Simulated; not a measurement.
# Al, PBE: a self-consistent calculation at fixed positions

Program: an electronic-structure code (development build), plane waves with its own PAW datasets. The system is an isolated atom, molecule or cluster in a periodic box.

## Input

Lengths are in Å, energies in eV and positions fractional. Keys for the starting density, mixing and convergence are left out.

```yaml
crystal:
  lattice:
    - [6.24197, 0.0, 0.0]
    - [0.0, 8.622938, 0.0]
    - [0.0, 0.0, 9.63891]
  atoms:
    - { symbol: Al, position: [0.877176, 0.050442, 0.136042] }
kpoints:
  mp_grid: { grid: [1, 1, 1], shift: [0.0, 0.0, 0.0] }
magnetization:
  spin_polarized: false
scf:
  occupations: { method: fermi_dirac }
  lower_state_search: "off"
hamiltonian:
  pseudopotentials: { kind: paw }
  xc: pbe
basis:
  ecutwfc: 420
```

## Result

- Free energy: -534.0587 eV per cell, -534.0587 eV per atom (its zero depends on the PAW datasets)
- Energy extrapolated to zero smearing: -533.9397 eV per cell
- Valence electrons: 3
- k-points at the start of the run: 1
- Spin: not polarised

Electrons near each atom are the smooth valence density's integral over a sphere (radii in Å: Al 1.40). The spheres may overlap, only waves up to 11 Å⁻¹ are summed, and the values aren't ionic charges.

| Atom | Electrons |
|---|---|
| Al 1 | 1.52 |

Long-wave Fourier components of the smooth valence density, as its integral over the cell times exp(-iG·r), in electrons:

| h k l | d, Å | Re | Im |
|---|---|---|---|
| 0 0 1 | 9.639 | 1.60 | -1.84 |
| 0 1 0 | 8.623 | 2.22 | -0.73 |
| 0 1 1 | 6.427 | 0.74 | -1.76 |
| 0 1 -1 | 6.427 | 1.64 | 0.98 |
| 1 0 0 | 6.242 | 1.45 | 1.41 |
| 1 0 1 | 5.239 | 1.67 | -0.14 |
| 1 0 -1 | 5.239 | -0.09 | 1.67 |
| 1 1 0 | 5.056 | 1.44 | 0.71 |
| 1 -1 0 | 5.056 | 0.74 | 1.42 |
| 0 0 2 | 4.819 | -0.18 | -1.32 |
| 1 1 1 | 4.478 | 1.22 | -0.52 |
| 1 1 -1 | 4.478 | 0.34 | 1.28 |
| 1 -1 1 | 4.478 | 1.29 | 0.31 |
| 1 -1 -1 | 4.478 | -0.48 | 1.24 |

This state isn't known to be the ground state.
